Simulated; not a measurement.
# B4Ir4Ca2, a composed functional: a self-consistent calculation at fixed positions

Program: an electronic-structure code (development build), plane waves with its own PAW datasets. The cell matches entry 7209442 of the Crystallography Open Database, at 1.038 times its volume per atom.

## Input

Lengths are in Å, energies in eV and positions fractional. Keys for the starting density, mixing and convergence are left out.

```yaml
crystal:
  lattice:
    - [0.0, 4.68714, 2.975729]
    - [0.0, -4.68714, 2.975729]
    - [5.431452, 0.0, -2.975729]
  atoms:
    - { symbol: B, position: [0.3202, 0.6798, 0.0] }
    - { symbol: B, position: [0.6798, 0.3202, 0.0] }
    - { symbol: B, position: [0.4298, 0.5702, 0.5] }
    - { symbol: B, position: [0.0702, 0.9298, 0.5] }
    - { symbol: Ir, position: [0.371, 0.371, 0.742] }
    - { symbol: Ir, position: [0.629, 0.629, 0.258] }
    - { symbol: Ir, position: [0.379, 0.879, 0.758] }
    - { symbol: Ir, position: [0.121, 0.621, 0.242] }
    - { symbol: Ca, position: [0.0, 0.0, 0.0] }
    - { symbol: Ca, position: [0.75, 0.25, 0.5] }
kpoints:
  mp_grid: { grid: [4, 4, 4], shift: [0.0, 0.0, 0.0] }
magnetization:
  spin_polarized: false
scf:
  occupations: { method: gaussian, width: 0.2222 }
  lower_state_search: "off"
hamiltonian:
  pseudopotentials: { kind: paw }
  xc:
    exchange: { pbe: { weight: 1.0, kappa: 0.693, mu: 0.253 } }
    correlation: lyp
basis:
  ecutwfc: 420
```

## Result

- Free energy: -52149.7213 eV per cell, -5214.9721 eV per atom (its zero depends on the PAW datasets)
- Energy extrapolated to zero smearing: -52149.7037 eV per cell
- Valence electrons: 100
- k-points at the start of the run: 18
- Spin: not polarised

Electrons near each atom are the smooth valence density's integral over a sphere (radii in Å: B 1.15, Ir 1.40, Ca 1.40). The spheres may overlap, only waves up to 11 Å⁻¹ are summed, and the values aren't ionic charges.

| Atom | Electrons |
|---|---|
| B 1 | 3.13 |
| B 2 | 3.13 |
| B 3 | 3.13 |
| B 4 | 3.13 |
| Ir 5 | 16.36 |
| Ir 6 | 16.36 |
| Ir 7 | 16.36 |
| Ir 8 | 16.36 |
| Ca 9 | 8.47 |
| Ca 10 | 8.47 |

Long-wave Fourier components of the smooth valence density, as its integral over the cell times exp(-iG·r), in electrons:

| h k l | d, Å | Re | Im |
|---|---|---|---|
| 0 1 0 | 4.560 | -12.8 | 12.8 |
| 0 1 -1 | 4.560 | -12.8 | -12.8 |
| 1 0 0 | 4.560 | -12.8 | -12.8 |
| 1 0 -1 | 4.560 | -12.8 | 12.8 |
| 1 -1 1 | 3.549 | 5.79 | 0.00 |
| 1 -1 -1 | 3.549 | 5.79 | 0.00 |
| 0 1 1 | 2.938 | 19.2 | 19.2 |
| 0 1 -2 | 2.938 | 19.2 | -19.2 |
| 1 0 1 | 2.938 | 19.2 | -19.2 |
| 1 0 -2 | 2.938 | 19.2 | 19.2 |
| 0 0 2 | 2.716 | -20.4 | 0.00 |
| 1 -2 0 | 2.681 | -4.91 | 4.91 |
| 1 -2 1 | 2.681 | -4.91 | -4.91 |
| 2 -1 0 | 2.681 | -4.91 | 4.91 |

This state isn't known to be the ground state.
